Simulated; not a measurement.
# Si2Ag2Sr, a composed functional: a self-consistent calculation at fixed positions

Program: an electronic-structure code (development build), plane waves with its own PAW datasets. The cell matches entry 7209362 of the Crystallography Open Database, at 1.038 times its volume per atom.

## Input

Lengths are in Å, energies in eV and positions fractional. Keys for the starting density, mixing and convergence are left out.

```yaml
crystal:
  lattice:
    - [0.0, 4.435118, 0.0]
    - [4.435118, 0.0, 0.0]
    - [2.217559, 2.217559, -5.30594]
  atoms:
    - { symbol: Si, position: [0.389, 0.389, 0.222] }
    - { symbol: Si, position: [0.611, 0.611, 0.778] }
    - { symbol: Ag, position: [0.75, 0.25, 0.5] }
    - { symbol: Ag, position: [0.25, 0.75, 0.5] }
    - { symbol: Sr, position: [0.0, 0.0, 0.0] }
kpoints:
  mp_grid: { grid: [5, 5, 4], shift: [0.5, 0.5, 0.0] }
magnetization:
  spin_polarized: false
scf:
  occupations: { method: methfessel_paxton, width: 0.0776 }
  lower_state_search: "off"
hamiltonian:
  pseudopotentials: { kind: paw }
  xc:
    exchange: { pbe: { weight: 1.0, kappa: 0.812, mu: 0.1142 } }
    correlation: pbe
basis:
  ecutwfc: 420
```

## Result

- Free energy: -19727.2614 eV per cell, -3945.4523 eV per atom (its zero depends on the PAW datasets)
- Energy extrapolated to zero smearing: -19727.2614 eV per cell
- Valence electrons: 56
- k-points at the start of the run: 33
- Spin: not polarised

Electrons near each atom are the smooth valence density's integral over a sphere (radii in Å: Si 1.40, Ag 1.40, Sr 1.40). The spheres may overlap, only waves up to 11 Å⁻¹ are summed, and the values aren't ionic charges.

| Atom | Electrons |
|---|---|
| Si 1 | 3.29 |
| Si 2 | 3.29 |
| Ag 3 | 18.12 |
| Ag 4 | 18.12 |
| Sr 5 | 8.05 |

Long-wave Fourier components of the smooth valence density, as its integral over the cell times exp(-iG·r), in electrons:

| h k l | d, Å | Re | Im |
|---|---|---|---|
| 0 0 1 | 5.306 | -24.5 | 0.00 |
| 0 1 0 | 4.092 | 3.15 | 0.00 |
| 0 1 1 | 4.092 | 3.15 | 0.00 |
| 1 0 0 | 4.092 | 3.15 | 0.00 |
| 1 0 1 | 4.092 | 3.15 | 0.00 |
| 1 1 1 | 3.136 | -18.8 | 0.00 |
| 1 -1 0 | 3.136 | -18.8 | 0.00 |
| 0 1 2 | 2.765 | 4.87 | 0.00 |
| 0 1 -1 | 2.765 | 4.88 | 0.00 |
| 1 0 2 | 2.765 | 4.87 | 0.00 |
| 1 0 -1 | 2.765 | 4.88 | 0.00 |
| 1 1 0 | 2.700 | 27.4 | 0.00 |
| 1 1 2 | 2.700 | 27.4 | 0.00 |
| 1 -1 1 | 2.700 | 27.4 | 0.00 |

This state isn't known to be the ground state.
